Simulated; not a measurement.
# Lu6Sn2Fe, a composed functional: a self-consistent calculation at fixed positions

Program: an electronic-structure code (development build), plane waves with its own PAW datasets. The cell is a known structure type with other elements put in, at an estimated volume. It was generated, and needn't be a real material.

## Input

Lengths are in Å, energies in eV and positions fractional. Keys for the starting density, mixing and convergence are left out.

```yaml
crystal:
  lattice:
    - [7.995387, 0.0, 0.0]
    - [-3.997693, 6.92421, 0.0]
    - [0.0, 0.0, 4.118439]
  atoms:
    - { symbol: Lu, position: [0.608, 0.0, 0.5] }
    - { symbol: Lu, position: [0.392, 0.392, 0.5] }
    - { symbol: Lu, position: [0.0, 0.608, 0.5] }
    - { symbol: Sn, position: [0.3333, 0.6667, 0.0] }
    - { symbol: Sn, position: [0.6667, 0.3333, 0.0] }
    - { symbol: Lu, position: [0.236, 0.0, 0.0] }
    - { symbol: Lu, position: [0.764, 0.764, 0.0] }
    - { symbol: Lu, position: [0.0, 0.236, 0.0] }
    - { symbol: Fe, position: [0.0, 0.0, 0.5] }
kpoints:
  mp_grid: { grid: [3, 3, 5], shift: [0.0, 0.0, 0.0] }
magnetization:
  spin_polarized: false
scf:
  occupations: { method: gaussian, width: 0.0113 }
  lower_state_search: "off"
hamiltonian:
  pseudopotentials: { kind: paw }
  xc: { exchange: r2scan, correlation: pbesol }
basis:
  ecutwfc: 500
```

## Result

- Free energy: -105121.0360 eV per cell, -11680.1151 eV per atom (its zero depends on the PAW datasets)
- Energy extrapolated to zero smearing: -105121.0360 eV per cell
- Valence electrons: 194
- k-points at the start of the run: 12
- Spin: not polarised

Electrons near each atom are the smooth valence density's integral over a sphere (radii in Å: Lu 1.40, Sn 1.40, Fe 1.40). The spheres may overlap, only waves up to 11 Å⁻¹ are summed, and the values aren't ionic charges.

| Atom | Electrons |
|---|---|
| Lu 1 | 22.76 |
| Lu 2 | 22.76 |
| Lu 3 | 22.76 |
| Sn 4 | 12.50 |
| Sn 5 | 12.50 |
| Lu 6 | 22.89 |
| Lu 7 | 22.89 |
| Lu 8 | 22.89 |
| Fe 9 | 15.70 |

Long-wave Fourier components of the smooth valence density, as its integral over the cell times exp(-iG·r), in electrons:

| h k l | d, Å | Re | Im |
|---|---|---|---|
| 1 0 0 | 6.924 | 16.8 | 0.00 |
| 0 1 0 | 6.924 | 16.8 | 0.00 |
| 1 -1 0 | 6.924 | 16.8 | 0.00 |
| 0 0 1 | 4.118 | 7.33 | 0.00 |
| 1 1 0 | 3.998 | -8.85 | 8.19 |
| 2 -1 0 | 3.998 | -8.85 | -8.19 |
| 1 -2 0 | 3.998 | -8.85 | 8.19 |
| 1 0 1 | 3.540 | 10.4 | 0.00 |
| 1 0 -1 | 3.540 | 10.4 | 0.00 |
| 0 1 1 | 3.540 | 10.4 | 0.00 |
| 0 1 -1 | 3.540 | 10.4 | 0.00 |
| 1 -1 1 | 3.540 | 10.4 | 0.00 |
| 1 -1 -1 | 3.540 | 10.4 | 0.00 |
| 2 0 0 | 3.462 | 11.4 | 0.00 |

This state isn't known to be the ground state.
